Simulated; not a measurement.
# Se4HgIn2, revPBE: a self-consistent calculation at fixed positions

Program: an electronic-structure code (development build), plane waves with its own PAW datasets. The cell is strained, with displaced atoms. It was generated, and needn't be a real material.

## Input

Lengths are in Å, energies in eV and positions fractional. Keys for the starting density, mixing and convergence are left out.

```yaml
crystal:
  lattice:
    - [0.001815, 5.777239, 0.000272]
    - [5.800177, 0.001815, 0.006978]
    - [2.893854, 2.889249, -5.92747]
  atoms:
    - { symbol: Se, position: [0.335058, 0.3439, 0.777228] }
    - { symbol: Se, position: [0.65169, 0.077773, 0.247891] }
    - { symbol: Se, position: [0.927363, 0.825723, 0.70289] }
    - { symbol: Se, position: [0.172889, 0.674128, 0.256905] }
    - { symbol: Hg, position: [0.068938, 0.040592, 0.981045] }
    - { symbol: In, position: [0.727172, 0.255303, 0.474583] }
    - { symbol: In, position: [0.528172, 0.523341, 0.006867] }
kpoints:
  mp_grid: { grid: [4, 4, 3], shift: [0.0, 0.0, 0.0] }
magnetization:
  spin_polarized: false
scf:
  occupations: { method: tetrahedron }
  lower_state_search: "off"
hamiltonian:
  pseudopotentials: { kind: paw }
  xc: revpbe
basis:
  ecutwfc: 420
```

## Result

- Free energy: -46922.8500 eV per cell, -6703.2643 eV per atom (its zero depends on the PAW datasets)
- Valence electrons: 110
- k-points at the start of the run: 26
- Spin: not polarised

Electrons near each atom are the smooth valence density's integral over a sphere (radii in Å: Se 1.40, Hg 1.40, In 1.40). The spheres may overlap, only waves up to 11 Å⁻¹ are summed, and the values aren't ionic charges.

| Atom | Electrons |
|---|---|
| Se 1 | 16.18 |
| Se 2 | 15.15 |
| Se 3 | 14.96 |
| Se 4 | 15.01 |
| Hg 5 | 19.39 |
| In 6 | 11.39 |
| In 7 | 11.48 |

Long-wave Fourier components of the smooth valence density, as the integral over the cell of the density times exp(-iG·r), in electrons:

| h k l | d, Å | Re | Im |
|---|---|---|---|
| 0 0 1 | 5.931 | 15.2 | -0.84 |
| 0 1 0 | 5.216 | 10.1 | -6.44 |
| 0 1 1 | 5.206 | 7.65 | -3.58 |
| 1 0 0 | 5.194 | 7.31 | -1.71 |
| 1 0 1 | 5.194 | 8.53 | -9.39 |
| 1 1 1 | 4.095 | 10.7 | -27.0 |
| 1 -1 0 | 4.092 | 13.8 | -5.86 |
| 1 1 0 | 3.372 | 26.9 | 33.1 |
| 1 -1 1 | 3.371 | 40.4 | 46.1 |
| 1 1 2 | 3.367 | 29.1 | -47.8 |
| 1 -1 -1 | 3.366 | 17.9 | -44.3 |
| 0 1 -1 | 3.271 | -0.71 | 4.81 |
| 0 1 2 | 3.264 | 12.3 | -15.9 |
| 1 0 -1 | 3.263 | -5.14 | -21.9 |

This state isn't known to be the ground state.
